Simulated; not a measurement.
# Ge6Dy10, a composed functional: a self-consistent calculation at fixed positions

Program: an electronic-structure code (development build), plane waves with its own PAW datasets. The cell is a slab in vacuum. It was generated, and needn't be a real material.

## Input

Lengths are in Å, energies in eV and positions fractional. Keys for the starting density, mixing and convergence are left out.

```yaml
crystal:
  lattice:
    - [8.501479, 0.0, 0.0]
    - [-4.249322, 7.32263, 0.0]
    - [0.0, 0.0, 21.98435337]
  atoms:
    - { symbol: Ge, position: [0.618027, 0.042026, 0.55673957] }
    - { symbol: Ge, position: [0.607531, 0.6198, 0.4214156] }
    - { symbol: Ge, position: [0.964587, 0.571853, 0.53967078] }
    - { symbol: Ge, position: [0.401772, 0.99628, 0.40147741] }
    - { symbol: Ge, position: [0.400412, 0.378831, 0.54174581] }
    - { symbol: Ge, position: [0.973402, 0.368785, 0.38663862] }
    - { symbol: Dy, position: [0.258371, 0.022445, 0.53300946] }
    - { symbol: Dy, position: [0.215982, 0.225184, 0.40994652] }
    - { symbol: Dy, position: [0.035073, 0.25917, 0.53719917] }
    - { symbol: Dy, position: [0.801164, 0.029707, 0.40682147] }
    - { symbol: Dy, position: [0.751773, 0.743909, 0.55100503] }
    - { symbol: Dy, position: [0.9996, 0.748798, 0.39137439] }
    - { symbol: Dy, position: [0.333102, 0.686999, 0.47662376] }
    - { symbol: Dy, position: [0.669008, 0.341401, 0.61336138] }
    - { symbol: Dy, position: [0.678202, 0.3205, 0.47506551] }
    - { symbol: Dy, position: [0.305786, 0.628567, 0.6118678] }
kpoints:
  mp_grid: { grid: [3, 3, 1], shift: [0.0, 0.0, 0.0] }
magnetization:
  spin_polarized: false
scf:
  occupations: { method: fermi_dirac }
  lower_state_search: "off"
hamiltonian:
  pseudopotentials: { kind: paw }
  xc: { exchange: { rpbe: 0.49, rpw86: 0.51 }, correlation: lda }
efield:
  axis: 3
  dipole_correction: true
  amplitude: -0.018
basis:
  ecutwfc: 420
```

## Result

- Free energy: -133273.8554 eV per cell, -8329.6160 eV per atom (its zero depends on the PAW datasets)
- Energy extrapolated to zero smearing: -133271.7907 eV per cell
- Valence electrons: 284
- k-points at the start of the run: 5
- Spin: not polarised

Electrons near each atom are the smooth valence density's integral over a sphere (radii in Å: Ge 1.40, Dy 1.40). The spheres may overlap, only waves up to 11 Å⁻¹ are summed, and the values aren't ionic charges.

| Atom | Electrons |
|---|---|
| Ge 1 | 13.10 |
| Ge 2 | 12.92 |
| Ge 3 | 13.18 |
| Ge 4 | 12.93 |
| Ge 5 | 13.25 |
| Ge 6 | 13.03 |
| Dy 7 | 18.02 |
| Dy 8 | 17.95 |
| Dy 9 | 18.03 |
| Dy 10 | 18.06 |
| Dy 11 | 17.93 |
| Dy 12 | 17.88 |
| Dy 13 | 17.98 |
| Dy 14 | 18.04 |
| Dy 15 | 18.06 |
| Dy 16 | 17.95 |

Long-wave Fourier components of the smooth valence density, as its integral over the cell times exp(-iG·r), in electrons:

| h k l | d, Å | Re | Im |
|---|---|---|---|
| 0 0 1 | 21.984 | -249 | -11.3 |
| 0 0 2 | 10.992 | 160 | 15.0 |
| 1 0 0 | 7.353 | -2.93 | 1.86 |
| 1 -1 0 | 7.352 | -13.0 | -1.81 |
| 0 0 3 | 7.328 | -54.6 | -6.68 |
| 0 1 0 | 7.323 | -14.4 | -14.7 |
| 1 0 1 | 6.973 | 3.42 | -20.9 |
| 1 0 -1 | 6.973 | 5.56 | 18.9 |
| 1 -1 1 | 6.972 | 9.94 | -5.97 |
| 1 -1 -1 | 6.972 | 8.63 | 9.44 |
| 0 1 1 | 6.947 | 12.3 | -4.72 |
| 0 1 -1 | 6.947 | 11.2 | 31.6 |
| 1 0 2 | 6.112 | -6.26 | 25.8 |
| 1 0 -2 | 6.112 | -9.82 | -28.5 |

This state isn't known to be the ground state.
